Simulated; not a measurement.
# Be8Fe4, PBE: a self-consistent calculation at fixed positions

Program: an electronic-structure code (development build), plane waves with its own PAW datasets. The cell matches entry 7221338 of the Crystallography Open Database, at 0.979 times its volume per atom.

## Input

Lengths are in Å, energies in eV and positions fractional. Keys for the starting density, mixing and convergence are left out.

```yaml
crystal:
  lattice:
    - [4.192024, 0.0, 0.0]
    - [-2.096012, 3.630403, 0.0]
    - [0.0, 0.0, 6.820577]
  atoms:
    - { symbol: Be, position: [0.83031, 0.66062, 0.25] }
    - { symbol: Be, position: [0.16969, 0.83031, 0.75] }
    - { symbol: Be, position: [0.33938, 0.16969, 0.25] }
    - { symbol: Be, position: [0.16969, 0.33938, 0.75] }
    - { symbol: Be, position: [0.83031, 0.16969, 0.25] }
    - { symbol: Be, position: [0.66062, 0.83031, 0.75] }
    - { symbol: Be, position: [0.0, 0.0, 0.0] }
    - { symbol: Be, position: [0.0, 0.0, 0.5] }
    - { symbol: Fe, position: [0.3333, 0.6667, 0.06161] }
    - { symbol: Fe, position: [0.6666, 0.3333, 0.56161] }
    - { symbol: Fe, position: [0.3333, 0.6667, 0.43839] }
    - { symbol: Fe, position: [0.6667, 0.3334, 0.93839] }
kpoints:
  mp_grid: { grid: [5, 5, 3], shift: [0.0, 0.0, 0.0] }
magnetization:
  spin_polarized: false
scf:
  occupations: { method: fermi_dirac }
  lower_state_search: "off"
hamiltonian:
  pseudopotentials: { kind: paw }
  xc: pbe
basis:
  ecutwfc: 420
```

## Result

- Free energy: -18666.4024 eV per cell, -1555.5335 eV per atom (its zero depends on the PAW datasets)
- Energy extrapolated to zero smearing: -18666.1811 eV per cell
- Valence electrons: 80
- k-points at the start of the run: 24
- Spin: not polarised

Electrons near each atom are the smooth valence density's integral over a sphere (radii in Å: Be 1.31, Fe 1.40). The spheres may overlap, only waves up to 11 Å⁻¹ are summed, and the values aren't ionic charges.

| Atom | Electrons |
|---|---|
| Be 1 | 2.62 |
| Be 2 | 2.62 |
| Be 3 | 2.62 |
| Be 4 | 2.62 |
| Be 5 | 2.62 |
| Be 6 | 2.62 |
| Be 7 | 2.58 |
| Be 8 | 2.58 |
| Fe 9 | 16.02 |
| Fe 10 | 16.02 |
| Fe 11 | 16.02 |
| Fe 12 | 16.02 |

Long-wave Fourier components of the smooth valence density, as its integral over the cell times exp(-iG·r), in electrons:

| h k l | d, Å | Re | Im |
|---|---|---|---|
| 0 1 0 | 3.630 | -22.5 | 0.00 |
| 1 0 0 | 3.630 | -22.5 | 0.00 |
| 1 -1 0 | 3.630 | -22.5 | -0.01 |
| 0 0 2 | 3.410 | 31.6 | 0.00 |
| 0 1 1 | 3.205 | 14.1 | 0.00 |
| 0 1 -1 | 3.205 | -14.2 | 0.01 |
| 1 0 1 | 3.205 | -14.1 | 0.00 |
| 1 0 -1 | 3.205 | 14.2 | 0.01 |
| 1 -1 1 | 3.205 | 14.2 | 0.00 |
| 1 -1 -1 | 3.205 | -14.2 | 0.00 |
| 0 1 2 | 2.486 | -14.1 | 0.00 |
| 0 1 -2 | 2.486 | -14.1 | 0.01 |
| 1 0 2 | 2.486 | -14.1 | 0.00 |
| 1 0 -2 | 2.486 | -14.1 | -0.01 |

This state isn't known to be the ground state.
